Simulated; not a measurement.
# CrKP2S7, r2SCAN: a self-consistent calculation at fixed positions

Program: an electronic-structure code (development build), plane waves with its own PAW datasets. The cell matches entry 1526724 of the Crystallography Open Database, at 0.988 times its volume per atom.

## Input

Lengths are in Å, energies in eV and positions fractional. Keys for the starting density, mixing and convergence are left out.

```yaml
crystal:
  lattice:
    - [4.2398767, 4.77278677, 0.0]
    - [4.2398767, -4.77278677, 0.0]
    - [0.8718572, 0.0, -6.21857546]
  atoms:
    - { symbol: Cr, position: [0.5, 0.5, 0.0] }
    - { symbol: K, position: [0.0962, 0.9038, 0.5] }
    - { symbol: P, position: [0.0484, 0.3548, 0.9204] }
    - { symbol: P, position: [0.6452, 0.9516, 0.0796] }
    - { symbol: S, position: [0.8191, 0.4725, 0.769] }
    - { symbol: S, position: [0.5275, 0.1809, 0.231] }
    - { symbol: S, position: [0.5124, 0.8556, 0.8219] }
    - { symbol: S, position: [0.1444, 0.4876, 0.1781] }
    - { symbol: S, position: [0.3128, 0.3676, 0.7164] }
    - { symbol: S, position: [0.6324, 0.6872, 0.2836] }
    - { symbol: S, position: [0.9772, 0.0228, 0.0] }
kpoints:
  mp_grid: { grid: [3, 3, 3], shift: [0.0, 0.0, 0.5] }
magnetization:
  spin_polarized: false
scf:
  occupations: { method: fermi_dirac, width: 0.0354 }
  lower_state_search: "off"
hamiltonian:
  pseudopotentials: { kind: paw }
  xc: r2scan
basis:
  ecutwfc: 500
```

## Result

- Free energy: -12789.7464 eV per cell, -1162.7042 eV per atom (its zero depends on the PAW datasets)
- Energy extrapolated to zero smearing: -12789.7197 eV per cell
- Valence electrons: 75
- k-points at the start of the run: 10
- Spin: not polarised

Electrons near each atom are the smooth valence density's integral over a sphere (radii in Å: Cr 1.40, K 1.40, P 1.39, S 1.32). The spheres may overlap, only waves up to 11 Å⁻¹ are summed, and the values aren't ionic charges.

| Atom | Electrons |
|---|---|
| Cr 1 | 13.41 |
| K 2 | 7.80 |
| P 3 | 5.71 |
| P 4 | 5.71 |
| S 5 | 5.51 |
| S 6 | 5.51 |
| S 7 | 5.50 |
| S 8 | 5.50 |
| S 9 | 5.50 |
| S 10 | 5.50 |
| S 11 | 5.55 |

Long-wave Fourier components of the smooth valence density, as its integral over the cell times exp(-iG·r), in electrons:

| h k l | d, Å | Re | Im |
|---|---|---|---|
| 0 1 0 | 6.305 | -10.1 | 0.78 |
| 1 0 0 | 6.305 | -10.1 | -0.78 |
| 0 0 1 | 6.219 | 20.0 | 0.00 |
| 1 -1 0 | 4.773 | 14.3 | 3.79 |
| 0 1 1 | 4.678 | -9.92 | -8.38 |
| 1 0 1 | 4.678 | -9.92 | 8.38 |
| 0 1 -1 | 4.213 | -13.7 | -1.73 |
| 1 0 -1 | 4.213 | -13.7 | 1.73 |
| 1 1 0 | 4.199 | 5.93 | 0.00 |
| 1 -1 1 | 3.786 | 6.85 | 11.9 |
| 1 -1 -1 | 3.786 | 6.85 | 11.9 |
| 1 1 1 | 3.728 | 9.43 | 0.00 |
| 1 1 -1 | 3.275 | -2.08 | 0.00 |
| 0 2 0 | 3.152 | 15.8 | 9.61 |

This state isn't known to be the ground state.
